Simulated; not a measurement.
# Sb2I2, a composed functional: a self-consistent calculation at fixed positions

Program: an electronic-structure code (development build), plane waves with its own PAW datasets. The cell is a known structure type with other elements put in, then strained and with its atoms displaced. It was generated, and needn't be a real material.

## Input

Lengths are in Å, energies in eV and positions fractional. Keys for the starting density, mixing and convergence are left out.

```yaml
crystal:
  lattice:
    - [4.661441, -0.073844, 0.032858]
    - [2.435104, -6.185317, 0.016249]
    - [-0.037675, -0.000146, -5.12207]
  atoms:
    - { symbol: Sb, position: [0.384798, 0.22657, 0.747183] }
    - { symbol: Sb, position: [0.579876, 0.818584, 0.277105] }
    - { symbol: I, position: [0.120704, 0.728045, 0.733901] }
    - { symbol: I, position: [0.815233, 0.24869, 0.246383] }
kpoints:
  mp_grid: { grid: [3, 2, 2], shift: [0, 0, 0] }
magnetization:
  spin_polarized: false
scf:
  occupations: { method: gaussian, width: 0.0181 }
hamiltonian:
  pseudopotentials: { kind: paw }
  xc:
    exchange: pbe
    correlation: pbe
    exx: { coeff: 0.102, omega: 0.291 }
basis:
  ecutwfc: 420
```

## Result

The hybrid ran on the mesh above. Its free energy and density were then corrected to a 4×3×4 mesh, by adding the change that a PBE run showed between the two meshes.

- Free energy: -28000.2983 eV per cell, -7000.0746 eV per atom (its zero depends on the PAW datasets)
- Valence electrons: 64
- k-points at the start of the run: 8
- Spin: not polarised

Electrons near each atom are the smooth valence density's integral over a sphere (radii in Å: Sb 1.40, I 1.40). The spheres may overlap, only waves up to 11 Å⁻¹ are summed, and the values aren't ionic charges.

| Atom | Electrons |
|---|---|
| Sb 1 | 12.78 |
| Sb 2 | 12.78 |
| I 3 | 14.99 |
| I 4 | 14.97 |

Long-wave Fourier components of the smooth valence density, as its integral over the cell times exp(-iG·r), in electrons:

| h k l | d, Å | Re | Im |
|---|---|---|---|
| 0 1 0 | 6.146 | 5.36 | -1.17 |
| 0 0 1 | 5.122 | -3.34 | 0.10 |
| 1 1 0 | 4.405 | 1.82 | 6.00 |
| 1 0 0 | 4.310 | -3.68 | 0.95 |
| 0 1 1 | 3.935 | -4.94 | -7.52 |
| 0 1 -1 | 3.934 | 3.69 | 1.64 |
| 1 1 -1 | 3.362 | 26.0 | 3.36 |
| 1 0 -1 | 3.320 | -27.4 | -4.30 |
| 1 1 1 | 3.318 | -23.7 | -3.62 |
| 1 0 1 | 3.276 | 28.9 | 4.92 |
| 1 2 0 | 3.128 | -6.67 | -5.98 |
| 0 2 0 | 3.073 | -34.5 | 1.19 |
| 1 -1 0 | 3.028 | -11.8 | -0.84 |
| 1 2 -1 | 2.681 | 27.4 | 2.55 |

This state isn't known to be the ground state.
